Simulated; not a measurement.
# Si2Mn, a composed functional: a self-consistent calculation at fixed positions

Program: an electronic-structure code (development build), plane waves with its own PAW datasets. The cell is a known structure type with other elements put in, at an estimated volume. It was generated, and needn't be a real material.

## Input

Lengths are in Å, energies in eV and positions fractional. Keys for the starting density, mixing and convergence are left out.

```yaml
crystal:
  lattice:
    - [3.496051, 0.0, 0.0]
    - [-1.748026, 3.027674, 0.0]
    - [0.0, 0.0, 3.78429]
  atoms:
    - { symbol: Si, position: [0.3333, 0.6667, 0.5] }
    - { symbol: Si, position: [0.6666, 0.3333, 0.5] }
    - { symbol: Mn, position: [0.0, 0.0, 0.0] }
kpoints:
  mp_grid: { grid: [4, 4, 3], shift: [0, 0, 0] }
magnetization:
  spin_polarized: false
scf:
  occupations: { method: fermi_dirac }
hamiltonian:
  pseudopotentials: { kind: paw }
  xc: { preset: r2scan0, exx: 0.054 }
basis:
  ecutwfc: 500
```

## Result

The hybrid ran on the mesh above. Its free energy and density were then corrected to a 6×6×5 mesh, by adding the change that an r2SCAN run showed between the two meshes.

- Free energy: -5176.1557 eV per cell, -1725.3852 eV per atom (its zero depends on the PAW datasets)
- Valence electrons: 23
- k-points at the start of the run: 14
- Spin: not polarised

Electrons near each atom are the smooth valence density's integral over a sphere (radii in Å: Si 1.40, Mn 1.40). The spheres may overlap, only waves up to 11 Å⁻¹ are summed, and the values aren't ionic charges.

| Atom | Electrons |
|---|---|
| Si 1 | 4.47 |
| Si 2 | 4.47 |
| Mn 3 | 14.38 |

Long-wave Fourier components of the smooth valence density, as its integral over the cell times exp(-iG·r), in electrons:

| h k l | d, Å | Re | Im |
|---|---|---|---|
| 0 0 1 | 3.784 | 8.09 | 0.00 |
| 0 1 0 | 3.028 | 9.35 | 0.00 |
| 1 -1 0 | 3.028 | 9.35 | 0.00 |
| 1 0 0 | 3.028 | 9.35 | 0.00 |
| 0 1 1 | 2.364 | 9.21 | 0.00 |
| 0 1 -1 | 2.364 | 9.21 | 0.00 |
| 1 0 1 | 2.364 | 9.21 | 0.00 |
| 1 0 -1 | 2.364 | 9.21 | 0.00 |
| 1 -1 1 | 2.364 | 9.21 | 0.00 |
| 1 -1 -1 | 2.364 | 9.21 | 0.00 |
| 0 0 2 | 1.892 | 7.17 | 0.00 |
| 1 -2 0 | 1.748 | 6.10 | 0.00 |
| 1 1 0 | 1.748 | 6.10 | 0.00 |
| 2 -1 0 | 1.748 | 6.10 | 0.00 |

This state isn't known to be the ground state.
